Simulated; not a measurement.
# Nb6Pb2, PBE: a self-consistent calculation at fixed positions

Program: an electronic-structure code (development build), plane waves with its own PAW datasets. The cell is a known structure type with other elements put in, at an estimated volume. It was generated, and needn't be a real material.

## Input

Lengths are in Å, energies in eV and positions fractional. Keys for the starting density, mixing and convergence are left out.

```yaml
crystal:
  lattice:
    - [5.383357, 0.0, 0.0]
    - [0.0, 5.383357, 0.0]
    - [0.0, 0.0, 5.383357]
  atoms:
    - { symbol: Nb, position: [0.25, 0.0, 0.5] }
    - { symbol: Nb, position: [0.5, 0.75, 0.0] }
    - { symbol: Nb, position: [0.75, 0.0, 0.5] }
    - { symbol: Nb, position: [0.5, 0.25, 0.0] }
    - { symbol: Nb, position: [0.0, 0.5, 0.75] }
    - { symbol: Nb, position: [0.0, 0.5, 0.25] }
    - { symbol: Pb, position: [0.0, 0.0, 0.0] }
    - { symbol: Pb, position: [0.5, 0.5, 0.5] }
kpoints:
  mp_grid: { grid: [4, 4, 4], shift: [0.0, 0.0, 0.0] }
magnetization:
  spin_polarized: false
scf:
  occupations: { method: gaussian, width: 0.029 }
  lower_state_search: "off"
hamiltonian:
  pseudopotentials: { kind: paw }
  xc: pbe
basis:
  ecutwfc: 420
```

## Result

- Free energy: -51125.6379 eV per cell, -6390.7047 eV per atom (its zero depends on the PAW datasets)
- Energy extrapolated to zero smearing: -51125.6358 eV per cell
- Valence electrons: 106
- k-points at the start of the run: 10
- Spin: not polarised

Electrons near each atom are the smooth valence density's integral over a sphere (radii in Å: Nb 1.40, Pb 1.40). The spheres may overlap, only waves up to 11 Å⁻¹ are summed, and the values aren't ionic charges.

| Atom | Electrons |
|---|---|
| Nb 1 | 11.36 |
| Nb 2 | 11.36 |
| Nb 3 | 11.36 |
| Nb 4 | 11.36 |
| Nb 5 | 11.36 |
| Nb 6 | 11.36 |
| Pb 7 | 12.36 |
| Pb 8 | 12.36 |

Long-wave Fourier components of the smooth valence density, as its integral over the cell times exp(-iG·r), in electrons:

| h k l | d, Å | Re | Im |
|---|---|---|---|
| 0 1 1 | 3.807 | 1.46 | 0.00 |
| 0 1 -1 | 3.807 | 1.46 | 0.00 |
| 1 0 1 | 3.807 | 1.46 | 0.00 |
| 1 0 -1 | 3.807 | 1.46 | 0.00 |
| 1 1 0 | 3.807 | 1.46 | 0.00 |
| 1 -1 0 | 3.807 | 1.46 | 0.00 |
| 0 0 2 | 2.692 | 25.2 | 0.00 |
| 0 2 0 | 2.692 | 25.2 | 0.00 |
| 2 0 0 | 2.692 | 25.2 | 0.00 |
| 0 1 2 | 2.408 | 20.1 | 0.00 |
| 0 1 -2 | 2.408 | 20.1 | 0.00 |
| 0 2 1 | 2.408 | -20.1 | 0.00 |
| 0 2 -1 | 2.408 | -20.1 | 0.00 |
| 1 0 2 | 2.408 | -20.1 | 0.00 |

This state isn't known to be the ground state.
